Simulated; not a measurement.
# CuO2ReN4Be4Ca2, r2SCAN +U: a self-consistent calculation at fixed positions

Program: an electronic-structure code (development build), plane waves with its own PAW datasets. The cell is a stack of two films. It was generated, and needn't be a real material.

## Input

Lengths are in Å, energies in eV and positions fractional. Keys for the starting density, mixing and convergence are left out.

```yaml
crystal:
  lattice:
    - [5.180818, 0.017909, 0.038846]
    - [-1.180498, 5.507554, 0.082823]
    - [0.045943, 0.103526, 6.100019]
  atoms:
    - { symbol: Cu, position: [0.999131, 0.636689, 0.106159] }
    - { symbol: O, position: [0.143777, 0.958117, 0.117145] }
    - { symbol: O, position: [0.888869, 0.299095, 0.125976] }
    - { symbol: Re, position: [0.481376, 0.125769, 0.115895] }
    - { symbol: "N", position: [0.243296, 0.752661, 0.817789] }
    - { symbol: "N", position: [0.084174, 0.905656, 0.392465] }
    - { symbol: "N", position: [0.725116, 0.287238, 0.598909] }
    - { symbol: "N", position: [0.403439, 0.608042, 0.390776] }
    - { symbol: Be, position: [0.729988, 0.243455, 0.877855] }
    - { symbol: Be, position: [0.636932, 0.390334, 0.396776] }
    - { symbol: Be, position: [0.246054, 0.76277, 0.547383] }
    - { symbol: Be, position: [0.880249, 0.153376, 0.389902] }
    - { symbol: Ca, position: [0.232791, 0.268381, 0.717132] }
    - { symbol: Ca, position: [0.748986, 0.756196, 0.713758] }
kpoints:
  mp_grid: { grid: [4, 3, 3], shift: [0.0, 0.0, 0.5] }
magnetization:
  spin_polarized: false
scf:
  occupations: { method: cold, width: 0.0205 }
  lower_state_search: "off"
hamiltonian:
  pseudopotentials: { kind: paw }
  xc: r2scan
  hubbard:
    projectors: all-electron-ortho-atomic
    sites: [{ species: Cu, l: d, u_eff: 5.2 }]
basis:
  ecutwfc: 500
```

## Result

- Free energy: -24198.9525 eV per cell, -1728.4966 eV per atom (its zero depends on the PAW datasets)
- Energy extrapolated to zero smearing: -24198.9526 eV per cell
- Valence electrons: 94
- k-points at the start of the run: 19
- Spin: not polarised

Electrons near each atom are the smooth valence density's integral over a sphere (radii in Å: Cu 1.40, O 0.95, Re 1.40, N 1.02, Be 1.31, Ca 1.40). The spheres may overlap, only waves up to 11 Å⁻¹ are summed, and the values aren't ionic charges.

| Atom | Electrons |
|---|---|
| Cu 1 | 19.14 |
| O 2 | 5.77 |
| O 3 | 5.76 |
| Re 4 | 14.16 |
| N 5 | 4.71 |
| N 6 | 4.84 |
| N 7 | 5.07 |
| N 8 | 4.68 |
| Be 9 | 3.46 |
| Be 10 | 3.37 |
| Be 11 | 3.91 |
| Be 12 | 2.61 |
| Ca 13 | 8.49 |
| Ca 14 | 8.45 |

Eigenvalues of the Hubbard occupation matrices (for one spin):

- Cu 1 3d: 0.89 0.98 0.99 0.99 1.00

Long-wave Fourier components of the smooth valence density, as its integral over the cell times exp(-iG·r), in electrons:

| h k l | d, Å | Re | Im |
|---|---|---|---|
| 0 0 1 | 6.097 | 16.2 | -10.1 |
| 0 1 0 | 5.509 | -0.70 | 4.21 |
| 1 0 0 | 5.069 | 12.8 | -5.13 |
| 1 -1 0 | 4.186 | -13.1 | -22.8 |
| 0 1 1 | 4.158 | 1.91 | 0.49 |
| 0 1 -1 | 4.021 | -0.60 | 3.40 |
| 1 0 1 | 3.940 | 8.11 | -10.3 |
| 1 0 -1 | 3.857 | 11.9 | 5.03 |
| 1 -1 -1 | 3.463 | -3.58 | -31.1 |
| 1 -1 1 | 3.439 | -30.2 | 0.04 |
| 1 1 0 | 3.397 | -6.20 | 10.4 |
| 0 0 2 | 3.049 | -4.08 | -28.6 |
| 1 1 1 | 3.013 | -8.79 | 4.96 |
| 1 1 -1 | 2.924 | -18.8 | 11.6 |

This state isn't known to be the ground state.
